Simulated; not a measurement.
# ReO6YSr2, PBE +U: a self-consistent calculation at fixed positions

Program: an electronic-structure code (development build), plane waves with its own PAW datasets. The cell is strained, with displaced atoms. It was generated, and needn't be a real material.

## Input

Lengths are in Å, energies in eV and positions fractional. Keys for the starting density, mixing and convergence are left out.

```yaml
crystal:
  lattice:
    - [-0.076935, 3.862695, 4.04703]
    - [4.229202, -0.072156, 4.042251]
    - [4.247679, 3.876393, -0.090633]
  atoms:
    - { symbol: Re, position: [0.999615, 0.013594, 0.006047], spin: 2.6 }
    - { symbol: O, position: [0.747971, 0.262005, 0.243342] }
    - { symbol: O, position: [0.226941, 0.754224, 0.273374] }
    - { symbol: O, position: [0.249411, 0.746658, 0.7569] }
    - { symbol: O, position: [0.763146, 0.263771, 0.747478] }
    - { symbol: O, position: [0.252226, 0.251782, 0.76394] }
    - { symbol: O, position: [0.743833, 0.759558, 0.229044] }
    - { symbol: "Y", position: [0.502122, 0.504888, 0.500039] }
    - { symbol: Sr, position: [0.251718, 0.259414, 0.241031] }
    - { symbol: Sr, position: [0.732753, 0.762201, 0.751124] }
kpoints:
  mp_grid: { grid: [4, 4, 4], shift: [0.5, 0.5, 0.0] }
magnetization:
  spin_polarized: true
scf:
  occupations: { method: gaussian, width: 0.0998 }
hamiltonian:
  pseudopotentials: { kind: paw }
  xc: pbe
  hubbard:
    projectors: all-electron-ortho-atomic
    sites: [{ species: Re, l: d, u_eff: 1.84 }]
    double_counting: amf
basis:
  ecutwfc: 420
```

## Result

- Free energy: -25219.1267 eV per cell, -2521.9127 eV per atom (its zero depends on the PAW datasets)
- Energy extrapolated to zero smearing: -25219.1235 eV per cell
- Valence electrons: 82
- k-points at the start of the run: 32
- Spin: collinear
- Total spin moment of the cell: about 2.0 μB

Electrons near each atom are the smooth valence density's integral over a sphere (radii in Å: Re 1.40, O 0.95, Y 1.40, Sr 1.40). The spheres may overlap, only waves up to 11 Å⁻¹ are summed, and the values aren't ionic charges. The spin moments are the program's own, from other spheres that don't overlap.

| Atom | Electrons | Spin moment, μB |
|---|---|---|
| Re 1 | 13.96 | 0.84 |
| O 2 | 5.69 | 0.07 |
| O 3 | 5.80 | 0.05 |
| O 4 | 5.66 | 0.04 |
| O 5 | 5.80 | 0.04 |
| O 6 | 5.74 | 0.07 |
| O 7 | 5.72 | 0.05 |
| Y 8 | 10.00 | 0.01 |
| Sr 9 | 7.99 | 0.01 |
| Sr 10 | 7.99 | 0.01 |

Eigenvalues of the Hubbard occupation matrices (spin up; spin down):

- Re 1 5d: 0.40 0.42 0.54 0.85 0.98; 0.28 0.30 0.33 0.40 0.42

Long-wave Fourier components of the smooth valence density, as its integral over the cell times exp(-iG·r), in electrons:

| h k l | d, Å | Re | Im |
|---|---|---|---|
| 0 0 1 | 4.760 | 4.63 | -0.32 |
| 0 1 0 | 4.737 | 2.89 | -0.65 |
| 1 0 0 | 4.735 | 3.48 | 0.12 |
| 1 1 1 | 4.622 | 2.99 | -1.00 |
| 0 1 1 | 4.276 | 15.5 | -2.12 |
| 1 1 0 | 4.088 | 15.4 | -1.16 |
| 1 0 1 | 3.905 | 15.3 | -0.56 |
| 1 0 -1 | 2.990 | 13.2 | 1.34 |
| 1 2 1 | 2.921 | 12.8 | -3.12 |
| 1 -1 0 | 2.905 | 12.9 | 1.14 |
| 1 1 2 | 2.862 | 12.5 | 0.56 |
| 0 1 -1 | 2.855 | 12.7 | -1.13 |
| 2 1 1 | 2.794 | 12.3 | -0.41 |
| 1 -1 -1 | 2.567 | 4.83 | 1.06 |

This state isn't known to be the ground state.
